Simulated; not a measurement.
# Li2Nb2O6, a composed functional: a self-consistent calculation at fixed positions

Program: an electronic-structure code (development build), plane waves with its own PAW datasets. The cell is strained, with displaced atoms. It was generated, and needn't be a real material.

## Input

Lengths are in Å, energies in eV and positions fractional. Keys for the starting density, mixing and convergence are left out.

```yaml
crystal:
  lattice:
    - [2.640625, 4.6266, -0.008452]
    - [-2.685533, 4.652528, -0.028142]
    - [-2.652485, 1.540083, 4.915267]
  atoms:
    - { symbol: Li, position: [0.374567, 0.252551, 0.131761] }
    - { symbol: Li, position: [0.626827, 0.754829, 0.870149] }
    - { symbol: Nb, position: [0.175431, 0.658719, 0.466722] }
    - { symbol: Nb, position: [0.816896, 0.320346, 0.537382] }
    - { symbol: O, position: [0.549117, 0.218563, 0.733662] }
    - { symbol: O, position: [0.203203, 0.857145, 0.702944] }
    - { symbol: O, position: [0.937649, 0.526385, 0.717558] }
    - { symbol: O, position: [0.458384, 0.778041, 0.284501] }
    - { symbol: O, position: [0.778779, 0.187832, 0.284692] }
    - { symbol: O, position: [0.053596, 0.492208, 0.279854] }
kpoints:
  mp_grid: { grid: [4, 5, 4], shift: [0.0, 0.5, 0.5] }
magnetization:
  spin_polarized: false
scf:
  occupations: { method: fermi_dirac }
  lower_state_search: "off"
hamiltonian:
  pseudopotentials: { kind: paw }
  xc: { exchange: r2scan, correlation: pbe }
basis:
  ecutwfc: 500
```

## Result

- Free energy: -12958.6598 eV per cell, -1295.8660 eV per atom (its zero depends on the PAW datasets)
- Energy extrapolated to zero smearing: -12958.6598 eV per cell
- Valence electrons: 68
- k-points at the start of the run: 40
- Spin: not polarised

Electrons near each atom are the smooth valence density's integral over a sphere (radii in Å: Li 1.40, Nb 1.40, O 0.95). The spheres may overlap, only waves up to 11 Å⁻¹ are summed, and the values aren't ionic charges.

| Atom | Electrons |
|---|---|
| Li 1 | 2.86 |
| Li 2 | 2.92 |
| Nb 3 | 11.63 |
| Nb 4 | 11.87 |
| O 5 | 5.81 |
| O 6 | 5.74 |
| O 7 | 5.73 |
| O 8 | 5.78 |
| O 9 | 5.75 |
| O 10 | 5.75 |

Long-wave Fourier components of the smooth valence density, as its integral over the cell times exp(-iG·r), in electrons:

| h k l | d, Å | Re | Im |
|---|---|---|---|
| 0 0 1 | 4.931 | -22.2 | 0.21 |
| 1 1 0 | 4.437 | 8.13 | 0.41 |
| 0 1 1 | 4.413 | 9.34 | 1.28 |
| 1 0 0 | 4.396 | 6.90 | 0.86 |
| 0 1 0 | 3.948 | -11.3 | -0.64 |
| 1 1 1 | 3.916 | -11.6 | 0.10 |
| 1 0 -1 | 3.902 | -7.66 | -0.20 |
| 1 1 -1 | 2.903 | -9.61 | 0.08 |
| 1 0 1 | 2.886 | -9.36 | 0.63 |
| 0 1 2 | 2.877 | -9.79 | -0.21 |
| 1 2 1 | 2.686 | 2.95 | 3.17 |
| 2 1 0 | 2.663 | 4.20 | 1.36 |
| 1 -1 -1 | 2.663 | 1.36 | -1.24 |
| 0 1 -1 | 2.506 | 5.52 | -1.51 |

This state isn't known to be the ground state.
